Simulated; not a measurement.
# Sr2H2I2, r2SCAN: a self-consistent calculation at fixed positions

Program: an electronic-structure code (development build), plane waves with its own PAW datasets. The cell is a known structure type with other elements put in, at an estimated volume, with no exact symmetry. It was generated, and needn't be a real material.

## Input

Lengths are in Å, energies in eV and positions fractional. Keys for the starting density, mixing and convergence are left out.

```yaml
crystal:
  lattice:
    - [4.6174616, 0.09719164, -0.1674475]
    - [0.09719164, 4.31272661, 0.06290837]
    - [-0.32370868, 0.12161322, 8.68835955]
  atoms:
    - { symbol: Sr, position: [0.038161, 0.464014, 0.19513] }
    - { symbol: Sr, position: [0.491497, 0.029419, 0.804969] }
    - { symbol: H, position: [0.036614, 0.04254, 0.992477] }
    - { symbol: H, position: [0.508529, 0.468244, 0.000336] }
    - { symbol: I, position: [0.03713, 0.540352, 0.70273] }
    - { symbol: I, position: [0.49189, 0.001603, 0.297233] }
kpoints:
  mp_grid: { grid: [4, 4, 2], shift: [0.5, 0.0, 0.5] }
magnetization:
  spin_polarized: false
scf:
  occupations: { method: fermi_dirac }
  lower_state_search: "off"
hamiltonian:
  pseudopotentials: { kind: paw }
  xc: r2scan
basis:
  ecutwfc: 500
```

## Result

- Free energy: -22204.8252 eV per cell, -3700.8042 eV per atom (its zero depends on the PAW datasets)
- Energy extrapolated to zero smearing: -22204.8252 eV per cell
- Valence electrons: 56
- k-points at the start of the run: 16
- Spin: not polarised

Electrons near each atom are the smooth valence density's integral over a sphere (radii in Å: Sr 1.40, H 0.66, I 1.40). The spheres may overlap, only waves up to 11 Å⁻¹ are summed, and the values aren't ionic charges.

| Atom | Electrons |
|---|---|
| Sr 1 | 7.99 |
| Sr 2 | 7.97 |
| H 3 | 0.61 |
| H 4 | 0.61 |
| I 5 | 15.20 |
| I 6 | 15.21 |

Long-wave Fourier components of the smooth valence density, as its integral over the cell times exp(-iG·r), in electrons:

| h k l | d, Å | Re | Im |
|---|---|---|---|
| 0 0 1 | 8.668 | -1.19 | 0.06 |
| 1 0 0 | 4.604 | -0.56 | -5.96 |
| 0 0 2 | 4.334 | -29.4 | 0.09 |
| 0 1 0 | 4.308 | 0.45 | 0.04 |
| 1 0 -1 | 4.198 | -1.13 | -12.3 |
| 1 0 1 | 3.946 | 1.11 | 12.6 |
| 0 1 1 | 3.906 | -3.42 | -14.4 |
| 0 1 -1 | 3.811 | 3.15 | 9.93 |
| 1 0 -2 | 3.280 | 2.01 | 22.1 |
| 1 1 0 | 3.219 | -28.5 | 5.01 |
| 0 1 2 | 3.104 | 1.11 | 16.6 |
| 1 -1 0 | 3.077 | -27.8 | -0.02 |
| 1 1 -1 | 3.047 | 9.56 | -2.56 |
| 1 0 2 | 3.045 | -1.27 | -13.8 |

This state isn't known to be the ground state.
